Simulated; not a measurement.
# La2Ru2AlC, r2SCAN: a self-consistent calculation at fixed positions

Program: an electronic-structure code (development build), plane waves with its own PAW datasets. The cell is a known structure type with other elements put in, at an estimated volume. It was generated, and needn't be a real material.

## Input

Lengths are in Å, energies in eV and positions fractional. Keys for the starting density, mixing and convergence are left out.

```yaml
crystal:
  lattice:
    - [-2.135495, 3.121556, 4.639895]
    - [4.27099, 0.0, 0.0]
    - [2.135495, 3.121556, -4.639895]
  atoms:
    - { symbol: La, position: [0.18923, 0.68923, 0.81077] }
    - { symbol: La, position: [0.81077, 0.31077, 0.18923] }
    - { symbol: Ru, position: [0.29332, 0.0, 0.29332] }
    - { symbol: Ru, position: [0.70668, 0.0, 0.70668] }
    - { symbol: Al, position: [0.5, 0.5, 0.5] }
    - { symbol: C, position: [0.0, 0.0, 0.0] }
kpoints:
  mp_grid: { grid: [4, 5, 4], shift: [0.5, 0.5, 0.5] }
magnetization:
  spin_polarized: false
scf:
  occupations: { method: cold, width: 0.1105 }
  lower_state_search: "off"
hamiltonian:
  pseudopotentials: { kind: paw }
  xc: r2scan
basis:
  ecutwfc: 500
```

## Result

- Free energy: -25105.3070 eV per cell, -4184.2178 eV per atom (its zero depends on the PAW datasets)
- Energy extrapolated to zero smearing: -25105.3060 eV per cell
- Valence electrons: 61
- k-points at the start of the run: 26
- Spin: not polarised

Electrons near each atom are the smooth valence density's integral over a sphere (radii in Å: La 1.40, Ru 1.40, Al 1.40, C 1.06). The spheres may overlap, only waves up to 11 Å⁻¹ are summed, and the values aren't ionic charges.

| Atom | Electrons |
|---|---|
| La 1 | 8.20 |
| La 2 | 8.20 |
| Ru 3 | 15.67 |
| Ru 4 | 15.67 |
| Al 5 | 2.44 |
| C 6 | 4.15 |

Long-wave Fourier components of the smooth valence density, as its integral over the cell times exp(-iG·r), in electrons:

| h k l | d, Å | Re | Im |
|---|---|---|---|
| 0 0 1 | 5.180 | -0.07 | 0.00 |
| 1 0 0 | 5.180 | -0.07 | 0.00 |
| 1 0 -1 | 4.640 | 20.8 | 0.00 |
| 0 1 0 | 3.880 | 21.0 | 0.00 |
| 1 -1 -1 | 3.880 | 21.0 | 0.00 |
| 0 1 1 | 3.525 | -12.5 | 0.00 |
| 1 -1 0 | 3.525 | -12.5 | 0.00 |
| 1 0 1 | 3.122 | -5.74 | 0.00 |
| 0 1 -1 | 2.807 | 2.89 | 0.00 |
| 1 1 0 | 2.807 | 2.89 | 0.00 |
| 1 -1 -2 | 2.807 | 2.89 | 0.00 |
| 2 -1 -1 | 2.807 | 2.89 | 0.00 |
| 1 0 -2 | 2.772 | -9.22 | 0.00 |
| 2 0 -1 | 2.772 | -9.22 | 0.00 |

This state isn't known to be the ground state.
